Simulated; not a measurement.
# Fe4B2O8, r2SCAN: a self-consistent calculation at fixed positions

Program: an electronic-structure code (development build), plane waves with its own PAW datasets. The cell is a known structure type with other elements put in, then strained and with its atoms displaced. It was generated, and needn't be a real material.

## Input

Lengths are in Å, energies in eV and positions fractional. Keys for the starting density, mixing and convergence are left out.

```yaml
crystal:
  lattice:
    - [-0.109508, 3.55951, 3.6234]
    - [3.848008, -0.108097, 3.621988]
    - [3.944567, 3.654658, -0.204656]
  atoms:
    - { symbol: Fe, position: [0.624776, 0.630458, 0.625548] }
    - { symbol: Fe, position: [0.137174, 0.623569, 0.620062] }
    - { symbol: Fe, position: [0.621434, 0.617148, 0.129544] }
    - { symbol: Fe, position: [0.638111, 0.11849, 0.626038] }
    - { symbol: B, position: [0.001789, 0.002804, 0.006784] }
    - { symbol: B, position: [0.243848, 0.25956, 0.252695] }
    - { symbol: O, position: [0.371403, 0.35828, 0.374924] }
    - { symbol: O, position: [0.348085, 0.884293, 0.884328] }
    - { symbol: O, position: [0.366289, 0.365832, 0.906832] }
    - { symbol: O, position: [0.884736, 0.358809, 0.880306] }
    - { symbol: O, position: [0.901321, 0.36836, 0.366978] }
    - { symbol: O, position: [0.882415, 0.875528, 0.883882] }
    - { symbol: O, position: [0.375261, 0.905626, 0.357739] }
    - { symbol: O, position: [0.89087, 0.892502, 0.340996] }
kpoints:
  mp_grid: { grid: [4, 4, 4], shift: [0.5, 0.0, 0.5] }
magnetization:
  spin_polarized: false
scf:
  occupations: { method: fermi_dirac, width: 0.1208 }
  lower_state_search: "off"
hamiltonian:
  pseudopotentials: { kind: paw }
  xc: r2scan
basis:
  ecutwfc: 500
```

## Result

- Free energy: -22805.1675 eV per cell, -1628.9405 eV per atom (its zero depends on the PAW datasets)
- Energy extrapolated to zero smearing: -22804.9457 eV per cell
- Valence electrons: 118
- k-points at the start of the run: 32
- Spin: not polarised

Electrons near each atom are the smooth valence density's integral over a sphere (radii in Å: Fe 1.40, B 1.15, O 0.95). The spheres may overlap, only waves up to 11 Å⁻¹ are summed, and the values aren't ionic charges.

| Atom | Electrons |
|---|---|
| Fe 1 | 16.79 |
| Fe 2 | 16.83 |
| Fe 3 | 16.93 |
| Fe 4 | 16.93 |
| B 5 | 4.23 |
| B 6 | 4.43 |
| O 7 | 5.96 |
| O 8 | 5.89 |
| O 9 | 5.85 |
| O 10 | 5.89 |
| O 11 | 5.92 |
| O 12 | 5.90 |
| O 13 | 5.88 |
| O 14 | 5.89 |

Long-wave Fourier components of the smooth valence density, as its integral over the cell times exp(-iG·r), in electrons:

| h k l | d, Å | Re | Im |
|---|---|---|---|
| 0 0 1 | 4.510 | -15.0 | 14.0 |
| 0 1 0 | 4.366 | -14.6 | 14.7 |
| 1 0 0 | 4.350 | -14.9 | 14.5 |
| 1 1 1 | 4.192 | -14.8 | -15.0 |
| 0 1 1 | 3.947 | -1.07 | 0.08 |
| 1 1 0 | 3.717 | 1.13 | -0.03 |
| 1 0 1 | 3.657 | -0.34 | 0.03 |
| 1 0 -1 | 2.782 | 2.47 | -0.33 |
| 1 -1 0 | 2.690 | 2.20 | 1.73 |
| 0 1 -1 | 2.682 | 2.38 | -0.35 |
| 1 1 2 | 2.675 | 2.10 | -0.26 |
| 1 2 1 | 2.636 | 1.97 | 0.80 |
| 2 1 1 | 2.538 | 1.81 | -0.22 |
| 0 1 2 | 2.395 | 14.5 | 14.2 |

This state isn't known to be the ground state.
